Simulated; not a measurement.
# NiCe, a composed functional: a self-consistent calculation at fixed positions

Program: an electronic-structure code (development build), plane waves with its own PAW datasets. The cell is a known structure type with other elements put in, at an estimated volume. It was generated, and needn't be a real material.

## Input

Lengths are in Å, energies in eV and positions fractional. Keys for the starting density, mixing and convergence are left out.

```yaml
crystal:
  lattice:
    - [3.531154, 0.0, 0.0]
    - [0.0, 3.531154, 0.0]
    - [0.0, 0.0, 3.531154]
  atoms:
    - { symbol: Ni, position: [0.5, 0.5, 0.5] }
    - { symbol: Ce, position: [0.0, 0.0, 0.0] }
kpoints:
  mp_grid: { grid: [5, 5, 5], shift: [0.0, 0.0, 0.0] }
magnetization:
  spin_polarized: false
scf:
  occupations: { method: cold, width: 0.0792 }
  lower_state_search: standard
hamiltonian:
  pseudopotentials: { kind: paw }
  xc: { exchange: r2scan, correlation: pbesol }
basis:
  ecutwfc: 500
```

## Result

- Free energy: -12449.6787 eV per cell, -6224.8394 eV per atom (its zero depends on the PAW datasets)
- Energy extrapolated to zero smearing: -12449.6795 eV per cell
- Valence electrons: 30
- k-points at the start of the run: 10
- Spin: not polarised

Electrons near each atom are the smooth valence density's integral over a sphere (radii in Å: Ni 1.38, Ce 1.40). The spheres may overlap, only waves up to 11 Å⁻¹ are summed, and the values aren't ionic charges.

| Atom | Electrons |
|---|---|
| Ni 1 | 17.52 |
| Ce 2 | 9.37 |

Long-wave Fourier components of the smooth valence density, as the integral over the cell of the density times exp(-iG·r), in electrons:

| h k l | d, Å | Re | Im |
|---|---|---|---|
| 0 0 1 | 3.531 | -8.94 | 0.00 |
| 0 1 0 | 3.531 | -8.94 | 0.00 |
| 1 0 0 | 3.531 | -8.94 | 0.00 |
| 0 1 1 | 2.497 | 15.4 | 0.00 |
| 0 1 -1 | 2.497 | 15.4 | 0.00 |
| 1 0 1 | 2.497 | 15.4 | 0.00 |
| 1 0 -1 | 2.497 | 15.4 | 0.00 |
| 1 1 0 | 2.497 | 15.4 | 0.00 |
| 1 -1 0 | 2.497 | 15.4 | 0.00 |
| 1 1 1 | 2.039 | -8.88 | 0.00 |
| 1 1 -1 | 2.039 | -8.88 | 0.00 |
| 1 -1 1 | 2.039 | -8.88 | 0.00 |
| 1 -1 -1 | 2.039 | -8.88 | 0.00 |
| 0 0 2 | 1.766 | 10.0 | 0.00 |

This state isn't known to be the ground state. Spin polarisation was switched off, and a magnetic state may lie much lower.
